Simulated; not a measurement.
# I, BLYP: a self-consistent calculation at fixed positions

Program: an electronic-structure code (development build), plane waves with its own PAW datasets. The system is an isolated atom, molecule or cluster in a periodic box.

## Input

Lengths are in Å, energies in eV and positions fractional. Keys for the starting density, mixing and convergence are left out.

```yaml
crystal:
  lattice:
    - [9.114272, 0.0, 0.0]
    - [0.0, 9.496299, 0.0]
    - [0.0, 0.0, 10.286148]
  atoms:
    - { symbol: I, position: [0.871171, 0.616639, 0.562796] }
kpoints:
  mp_grid: { grid: [1, 1, 1], shift: [0.0, 0.0, 0.0] }
magnetization:
  spin_polarized: false
scf:
  occupations: { method: fermi_dirac }
  lower_state_search: "off"
hamiltonian:
  pseudopotentials: { kind: paw }
  xc: blyp
basis:
  ecutwfc: 420
```

## Result

- Free energy: -7529.8239 eV per cell, -7529.8239 eV per atom (its zero depends on the PAW datasets)
- Energy extrapolated to zero smearing: -7529.6888 eV per cell
- Valence electrons: 17
- k-points at the start of the run: 1
- Spin: not polarised

Electrons near each atom are the smooth valence density's integral over a sphere (radii in Å: I 1.40). The spheres may overlap, only waves up to 11 Å⁻¹ are summed, and the values aren't ionic charges.

| Atom | Electrons |
|---|---|
| I 1 | 14.87 |

Long-wave Fourier components of the smooth valence density, as its integral over the cell times exp(-iG·r), in electrons:

| h k l | d, Å | Re | Im |
|---|---|---|---|
| 0 0 1 | 10.286 | -14.9 | 6.19 |
| 0 1 0 | 9.496 | -11.9 | 10.7 |
| 1 0 0 | 9.114 | 10.9 | 11.5 |
| 0 1 1 | 6.977 | 6.50 | -13.7 |
| 0 1 -1 | 6.977 | 14.3 | -5.03 |
| 1 0 1 | 6.822 | -13.8 | -6.07 |
| 1 0 -1 | 6.822 | -5.40 | -14.1 |
| 1 1 0 | 6.576 | -14.9 | -1.14 |
| 1 -1 0 | 6.576 | -0.42 | -14.9 |
| 1 1 1 | 5.540 | 13.5 | -4.44 |
| 1 1 -1 | 5.540 | 12.7 | 6.46 |
| 1 -1 1 | 5.540 | 5.84 | 13.0 |
| 1 -1 -1 | 5.540 | -5.09 | 13.3 |
| 0 0 2 | 5.143 | 9.75 | -9.82 |

This state isn't known to be the ground state.
